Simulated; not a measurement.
# YbS2Na, PBE: a self-consistent calculation at fixed positions

Program: an electronic-structure code (development build), plane waves with its own PAW datasets. The cell is strained, with displaced atoms. It was generated, and needn't be a real material.

## Input

Lengths are in Å, energies in eV and positions fractional. Keys for the starting density, mixing and convergence are left out.

```yaml
crystal:
  lattice:
    - [3.907176, 0.1155, -0.119021]
    - [-1.853562, 3.207759, -0.046503]
    - [-2.120954, 0.824325, 6.904687]
  atoms:
    - { symbol: Yb, position: [0.9641, 0.995496, 0.990669] }
    - { symbol: S, position: [0.270384, 0.759161, 0.777256] }
    - { symbol: S, position: [0.730861, 0.272654, 0.229503] }
    - { symbol: Na, position: [0.485711, 0.469734, 0.496313] }
kpoints:
  mp_grid: { grid: [5, 6, 3], shift: [0.0, 0.5, 0.5] }
magnetization:
  spin_polarized: false
scf:
  occupations: { method: methfessel_paxton, width: 0.0357 }
  lower_state_search: "off"
hamiltonian:
  pseudopotentials: { kind: paw }
  xc: pbe
basis:
  ecutwfc: 420
```

## Result

- Free energy: -17091.5506 eV per cell, -4272.8876 eV per atom (its zero depends on the PAW datasets)
- Energy extrapolated to zero smearing: -17091.5506 eV per cell
- Valence electrons: 45
- k-points at the start of the run: 45
- Spin: not polarised

Electrons near each atom are the smooth valence density's integral over a sphere (radii in Å: Yb 1.40, S 1.32, Na 1.40). The spheres may overlap, only waves up to 11 Å⁻¹ are summed, and the values aren't ionic charges.

| Atom | Electrons |
|---|---|
| Yb 1 | 22.08 |
| S 2 | 5.42 |
| S 3 | 5.34 |
| Na 4 | 8.27 |

Long-wave Fourier components of the smooth valence density, as its integral over the cell times exp(-iG·r), in electrons:

| h k l | d, Å | Re | Im |
|---|---|---|---|
| 0 0 1 | 6.862 | 15.1 | 1.04 |
| 0 0 2 | 3.431 | 18.2 | 2.67 |
| 1 0 0 | 3.342 | 9.21 | 3.26 |
| 1 0 -1 | 3.339 | 17.7 | 3.25 |
| 0 1 0 | 3.247 | 10.1 | -0.78 |
| 1 -1 -1 | 3.231 | 10.2 | 3.24 |
| 1 -1 0 | 3.095 | 17.5 | 2.07 |
| 0 1 1 | 3.053 | 17.6 | 3.55 |
| 0 1 -1 | 2.829 | 26.9 | 0.23 |
| 1 -1 -2 | 2.778 | 26.5 | 0.94 |
| 1 0 1 | 2.754 | 25.6 | 4.94 |
| 1 0 -2 | 2.749 | 8.19 | 1.40 |
| 1 -1 1 | 2.535 | 6.83 | 4.10 |
| 0 1 2 | 2.483 | 7.41 | 0.80 |

This state isn't known to be the ground state.
